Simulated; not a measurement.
# I3CsSi, r2SCAN with spin-orbit coupling: a self-consistent calculation at fixed positions

Program: an electronic-structure code (development build), plane waves with its own PAW datasets. The cell is a known structure type with other elements put in, at an estimated volume. It was generated, and needn't be a real material.

## Input

Lengths are in Å, energies in eV and positions fractional. Keys for the starting density, mixing and convergence are left out.

```yaml
crystal:
  lattice:
    - [4.214351, 2.433152, 3.566432]
    - [-4.214351, 2.433152, 3.566432]
    - [0.0, -4.866315, 3.566432]
  atoms:
    - { symbol: I, position: [0.50693, 0.99874, 0.50693] }
    - { symbol: I, position: [0.50693, 0.50693, 0.99874] }
    - { symbol: I, position: [0.99874, 0.50693, 0.50693] }
    - { symbol: Cs, position: [0.01, 0.01, 0.01] }
    - { symbol: Si, position: [0.53943, 0.53943, 0.53943] }
kpoints:
  mp_grid: { grid: [3, 3, 3], shift: [0.5, 0.5, 0.5] }
magnetization:
  noncollinear: true
  spin_orbit: true
scf:
  occupations: { method: fermi_dirac }
hamiltonian:
  pseudopotentials: { kind: paw_fr }
  xc: r2scan
basis:
  ecutwfc: 500
```

## Result

- Free energy: -28863.7987 eV per cell, -5772.7597 eV per atom (its zero depends on the PAW datasets)
- Energy extrapolated to zero smearing: -28863.7955 eV per cell
- Valence electrons: 64
- k-points at the start of the run: 6
- Spin: spinor wavefunctions, with every site's spin moment under 0.01 μB

Electrons near each atom are the smooth valence density's integral over a sphere (radii in Å: I 1.40, Cs 1.40, Si 1.40). The spheres may overlap, only waves up to 11 Å⁻¹ are summed, and the values aren't ionic charges.

| Atom | Electrons |
|---|---|
| I 1 | 15.09 |
| I 2 | 15.09 |
| I 3 | 15.09 |
| Cs 4 | 6.66 |
| Si 5 | 2.77 |

Long-wave Fourier components of the smooth valence density, as its integral over the cell times exp(-iG·r), in electrons:

| h k l | d, Å | Re | Im |
|---|---|---|---|
| 0 0 1 | 6.030 | -10.9 | 1.66 |
| 0 1 0 | 6.030 | -10.9 | 1.66 |
| 1 0 0 | 6.030 | -10.9 | 1.66 |
| 1 0 1 | 4.315 | -6.30 | -1.76 |
| 1 1 0 | 4.315 | -6.30 | -1.76 |
| 0 1 1 | 4.315 | -6.30 | -1.76 |
| 0 1 -1 | 4.214 | -6.02 | 0.00 |
| 1 -1 0 | 4.214 | -6.02 | 0.00 |
| 1 0 -1 | 4.214 | -6.02 | 0.00 |
| 1 1 1 | 3.566 | 37.4 | -2.52 |
| 1 1 -1 | 3.454 | 36.4 | -0.80 |
| 1 -1 1 | 3.454 | 36.4 | -0.80 |
| 1 -1 -1 | 3.454 | 36.4 | 0.80 |
| 0 0 2 | 3.015 | 34.2 | -2.38 |

This state isn't known to be the ground state.
